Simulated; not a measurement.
# F3RbCa, HSE06: a self-consistent calculation at fixed positions

Program: an electronic-structure code (development build), plane waves with its own PAW datasets. The cell is a crystal's, with a point defect. It was generated, and needn't be a real material.

## Input

Lengths are in Å, energies in eV and positions fractional. Keys for the starting density, mixing and convergence are left out.

```yaml
crystal:
  lattice:
    - [4.385938, 0.050495, 0.027536]
    - [0.050495, 4.373329, 0.000318]
    - [0.027536, 0.000318, 4.435659]
  atoms:
    - { symbol: F, position: [0.98274, 0.500945, 0.499301] }
    - { symbol: F, position: [0.471125, 0.001779, 0.470168] }
    - { symbol: F, position: [0.575919, 0.502942, 0.030896] }
    - { symbol: Rb, position: [0.017993, 0.008646, 0.01238] }
    - { symbol: Ca, position: [0.538349, 0.524333, 0.54043] }
kpoints:
  mp_grid: { grid: [3, 3, 3], shift: [0, 0, 0] }
magnetization:
  spin_polarized: false
scf:
  occupations: { method: gaussian, width: 0.1746 }
hamiltonian:
  pseudopotentials: { kind: paw }
  xc: hse06
basis:
  ecutwfc: 420
```

## Result

The hybrid ran on the mesh above. Its free energy and density were then corrected to a 4×4×4 mesh, by adding the change that a PBE run showed between the two meshes.

- Free energy: -7520.5166 eV per cell, -1504.1033 eV per atom (its zero depends on the PAW datasets)
- Valence electrons: 40
- k-points at the start of the run: 14
- Spin: not polarised

Electrons near each atom are the smooth valence density's integral over a sphere (radii in Å: F 0.96, Rb 1.40, Ca 1.40). The spheres may overlap, only waves up to 11 Å⁻¹ are summed, and the values aren't ionic charges.

| Atom | Electrons |
|---|---|
| F 1 | 6.79 |
| F 2 | 6.77 |
| F 3 | 6.77 |
| Rb 4 | 7.46 |
| Ca 5 | 8.89 |

Long-wave Fourier components of the smooth valence density, as the integral over the cell of the density times exp(-iG·r), in electrons:

| h k l | d, Å | Re | Im |
|---|---|---|---|
| 0 0 1 | 4.435 | -7.47 | -1.15 |
| 1 0 0 | 4.385 | -6.72 | 3.54 |
| 0 1 0 | 4.372 | -7.59 | 0.85 |
| 1 0 1 | 3.138 | 4.68 | 1.38 |
| 1 1 0 | 3.132 | 3.48 | -7.28 |
| 0 1 -1 | 3.114 | 4.68 | 0.77 |
| 0 1 1 | 3.114 | 4.22 | -2.70 |
| 1 0 -1 | 3.099 | 4.74 | 0.90 |
| 1 -1 0 | 3.061 | 3.93 | -5.01 |
| 1 1 1 | 2.570 | 13.0 | 1.29 |
| 1 1 -1 | 2.548 | 13.3 | -0.72 |
| 1 -1 1 | 2.530 | 12.2 | 0.61 |
| 1 -1 -1 | 2.509 | 13.2 | -1.49 |
| 0 0 2 | 2.218 | 18.9 | -2.45 |

This state isn't known to be the ground state.
